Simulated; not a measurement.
# Pr2O4, PBE +U: a self-consistent calculation at fixed positions

Program: an electronic-structure code (development build), plane waves with its own PAW datasets. The cell is a known structure type with other elements put in, at an estimated volume. It was generated, and needn't be a real material.

## Input

Lengths are in Å, energies in eV and positions fractional. Keys for the starting density, mixing and convergence are left out.

```yaml
crystal:
  lattice:
    - [2.66201999, 2.66201999, 0.0]
    - [-2.66201999, 2.66201999, 0.0]
    - [0.0, 0.0, 5.32403998]
  atoms:
    - { symbol: Pr, position: [0.0, 0.0, 0.0], spin: 1.0 }
    - { symbol: Pr, position: [0.5, 0.5, 0.5], spin: 1.0 }
    - { symbol: O, position: [0.5, 0.0, 0.25] }
    - { symbol: O, position: [0.0, 0.5, 0.75] }
    - { symbol: O, position: [0.5, 0.0, 0.75] }
    - { symbol: O, position: [0.0, 0.5, 0.25] }
kpoints:
  mp_grid: { grid: [5, 5, 4], shift: [0.5, 0.5, 0.0] }
magnetization:
  spin_polarized: true
scf:
  occupations: { method: fermi_dirac }
hamiltonian:
  pseudopotentials: { kind: paw }
  xc: pbe
  hubbard:
    projectors: all-electron-ortho-atomic
    sites: [{ species: Pr, l: f, u_eff: 2.77 }]
basis:
  ecutwfc: 420
```

## Result

- Free energy: -16145.4592 eV per cell, -2690.9099 eV per atom (its zero depends on the PAW datasets)
- Energy extrapolated to zero smearing: -16145.4589 eV per cell
- Valence electrons: 50
- k-points at the start of the run: 51 (the crystal's symmetry wasn't imposed)
- Spin: collinear
- Total spin moment of the cell: about 2.0 μB

Electrons near each atom are the smooth valence density's integral over a sphere (radii in Å: Pr 1.40, O 0.95). The spheres may overlap, only waves up to 11 Å⁻¹ are summed, and the values aren't ionic charges. The spin moments are the program's own, from other spheres that don't overlap.

| Atom | Electrons | Spin moment, μB |
|---|---|---|
| Pr 1 | 10.60 | 1.05 |
| Pr 2 | 10.60 | 1.05 |
| O 3 | 5.73 | -0.05 |
| O 4 | 5.73 | -0.05 |
| O 5 | 5.73 | -0.05 |
| O 6 | 5.73 | -0.05 |

Long-wave Fourier components of the smooth valence density, as its integral over the cell times exp(-iG·r), in electrons:

| h k l | d, Å | Re | Im |
|---|---|---|---|
| 0 1 1 | 3.074 | 11.5 | 0.00 |
| 0 1 -1 | 3.074 | 11.5 | 0.00 |
| 1 0 1 | 3.074 | 11.5 | 0.00 |
| 1 0 -1 | 3.074 | 11.5 | 0.00 |
| 0 0 2 | 2.662 | -7.60 | 0.00 |
| 1 1 0 | 2.662 | -7.58 | 0.00 |
| 1 -1 0 | 2.662 | -7.60 | 0.00 |
| 0 2 0 | 1.882 | 14.8 | 0.00 |
| 1 1 2 | 1.882 | 14.8 | 0.00 |
| 1 1 -2 | 1.882 | 14.8 | 0.00 |
| 1 -1 2 | 1.882 | 14.8 | 0.00 |
| 1 -1 -2 | 1.882 | 14.8 | 0.00 |
| 2 0 0 | 1.882 | 14.8 | 0.00 |
| 0 2 -1 | 1.775 | -0.03 | 0.00 |

This state isn't known to be the ground state. An open f shell has many self-consistent states, and a run often ends in a higher one.
